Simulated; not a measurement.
# Na2Nb2O6, PBE: a self-consistent calculation at fixed positions

Program: an electronic-structure code (development build), plane waves with its own PAW datasets. The cell is a slab in vacuum. It was generated, and needn't be a real material.

## Input

Lengths are in Å, energies in eV and positions fractional. Keys for the starting density, mixing and convergence are left out.

```yaml
crystal:
  lattice:
    - [5.202146, 0.0, 0.0]
    - [2.834256, 9.109525, 0.0]
    - [0.0, 0.0, 11.015741]
  atoms:
    - { symbol: Na, position: [0.175713, 0.817989, 0.145355] }
    - { symbol: Na, position: [0.631316, 0.91039, 0.011527] }
    - { symbol: Nb, position: [0.986869, 0.207213, 0.134058] }
    - { symbol: Nb, position: [0.822647, 0.515193, 0.021604] }
    - { symbol: O, position: [0.955038, 0.684164, 0.018674] }
    - { symbol: O, position: [0.45471, 0.594705, 0.065546] }
    - { symbol: O, position: [0.98227, 0.414445, 0.167405] }
    - { symbol: O, position: [0.843725, 0.037774, 0.136629] }
    - { symbol: O, position: [0.346395, 0.12802, 0.083401] }
    - { symbol: O, position: [0.534909, 0.89054, 0.212871] }
kpoints:
  mp_grid: { grid: [4, 2, 1], shift: [0.0, 0.0, 0.0] }
magnetization:
  spin_polarized: false
scf:
  occupations: { method: fermi_dirac }
  lower_state_search: "off"
hamiltonian:
  pseudopotentials: { kind: paw }
  xc: pbe
basis:
  ecutwfc: 420
```

## Result

- Free energy: -15478.0923 eV per cell, -1547.8092 eV per atom (its zero depends on the PAW datasets)
- Energy extrapolated to zero smearing: -15477.9232 eV per cell
- Valence electrons: 80
- k-points at the start of the run: 6
- Spin: not polarised

Electrons near each atom are the smooth valence density's integral over a sphere (radii in Å: Na 1.40, Nb 1.40, O 0.95). The spheres may overlap, only waves up to 11 Å⁻¹ are summed, and the values aren't ionic charges.

| Atom | Electrons |
|---|---|
| Na 1 | 8.35 |
| Na 2 | 8.38 |
| Nb 3 | 11.60 |
| Nb 4 | 11.72 |
| O 5 | 5.57 |
| O 6 | 5.55 |
| O 7 | 5.68 |
| O 8 | 5.55 |
| O 9 | 5.55 |
| O 10 | 5.28 |

Long-wave Fourier components of the smooth valence density, as its integral over the cell times exp(-iG·r), in electrons:

| h k l | d, Å | Re | Im |
|---|---|---|---|
| 0 0 1 | 11.016 | 58.6 | -39.9 |
| 0 1 0 | 9.110 | 4.34 | 5.98 |
| 0 1 1 | 7.020 | -2.45 | -2.11 |
| 0 1 -1 | 7.020 | 0.67 | 14.1 |
| 0 0 2 | 5.508 | 18.1 | -45.1 |
| 1 1 0 | 5.035 | -10.6 | -15.4 |
| 1 0 0 | 4.967 | 12.1 | 10.0 |
| 0 1 2 | 4.713 | -12.8 | 1.05 |
| 0 1 -2 | 4.713 | -5.68 | 14.0 |
| 1 1 1 | 4.579 | -19.5 | -9.94 |
| 1 1 -1 | 4.579 | 1.00 | -8.75 |
| 0 2 0 | 4.555 | 5.91 | -0.85 |
| 1 0 1 | 4.528 | 7.59 | 1.42 |
| 1 0 -1 | 4.528 | 9.08 | 18.2 |

This state isn't known to be the ground state.
